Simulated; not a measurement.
# EuRb2Mg2, r2SCAN: a self-consistent calculation at fixed positions

Program: an electronic-structure code (development build), plane waves with its own PAW datasets. The cell is a known structure type with other elements put in, at an estimated volume. It was generated, and needn't be a real material.

## Input

Lengths are in Å, energies in eV and positions fractional. Keys for the starting density, mixing and convergence are left out.

```yaml
crystal:
  lattice:
    - [4.996216, 0.0, 0.0]
    - [-2.498108, 4.326853, 0.0]
    - [0.0, 0.0, 8.205391]
  atoms:
    - { symbol: Eu, position: [0.0, 0.0, 0.0] }
    - { symbol: Rb, position: [0.6667, 0.3333, 0.24992] }
    - { symbol: Rb, position: [0.3333, 0.6667, 0.75008] }
    - { symbol: Mg, position: [0.6667, 0.3333, 0.6276] }
    - { symbol: Mg, position: [0.3333, 0.6667, 0.3724] }
kpoints:
  mp_grid: { grid: [4, 4, 3], shift: [0.0, 0.0, 0.5] }
magnetization:
  spin_polarized: false
scf:
  occupations: { method: gaussian, width: 0.0211 }
  lower_state_search: standard
hamiltonian:
  pseudopotentials: { kind: paw }
  xc: r2scan
basis:
  ecutwfc: 500
```

## Result

- Free energy: -19175.8895 eV per cell, -3835.1779 eV per atom (its zero depends on the PAW datasets)
- Energy extrapolated to zero smearing: -19175.8869 eV per cell
- Valence electrons: 55
- k-points at the start of the run: 26 (the crystal's symmetry wasn't imposed)
- Spin: not polarised

Electrons near each atom are the smooth valence density's integral over a sphere (radii in Å: Eu 1.40, Rb 1.40, Mg 1.40). The spheres may overlap, only waves up to 11 Å⁻¹ are summed, and the values aren't ionic charges.

| Atom | Electrons |
|---|---|
| Eu 1 | 14.73 |
| Rb 2 | 7.59 |
| Rb 3 | 7.59 |
| Mg 4 | 8.86 |
| Mg 5 | 8.86 |

Long-wave Fourier components of the smooth valence density, as its integral over the cell times exp(-iG·r), in electrons:

| h k l | d, Å | Re | Im |
|---|---|---|---|
| 0 0 1 | 8.205 | 2.31 | 0.00 |
| 0 1 0 | 4.327 | -1.68 | 0.00 |
| 1 0 0 | 4.327 | -1.68 | 0.00 |
| 1 -1 0 | 4.327 | -1.70 | 0.00 |
| 0 0 2 | 4.103 | 0.43 | 0.00 |
| 0 1 1 | 3.827 | 17.4 | 0.00 |
| 0 1 -1 | 3.827 | 16.2 | 0.00 |
| 1 0 1 | 3.827 | 16.2 | 0.00 |
| 1 0 -1 | 3.827 | 17.4 | 0.00 |
| 1 -1 1 | 3.827 | 17.4 | 0.00 |
| 1 -1 -1 | 3.827 | 16.2 | 0.00 |
| 0 1 2 | 2.977 | 1.93 | 0.00 |
| 0 1 -2 | 2.977 | 26.0 | 0.00 |
| 1 0 2 | 2.977 | 26.0 | 0.00 |

This state isn't known to be the ground state.
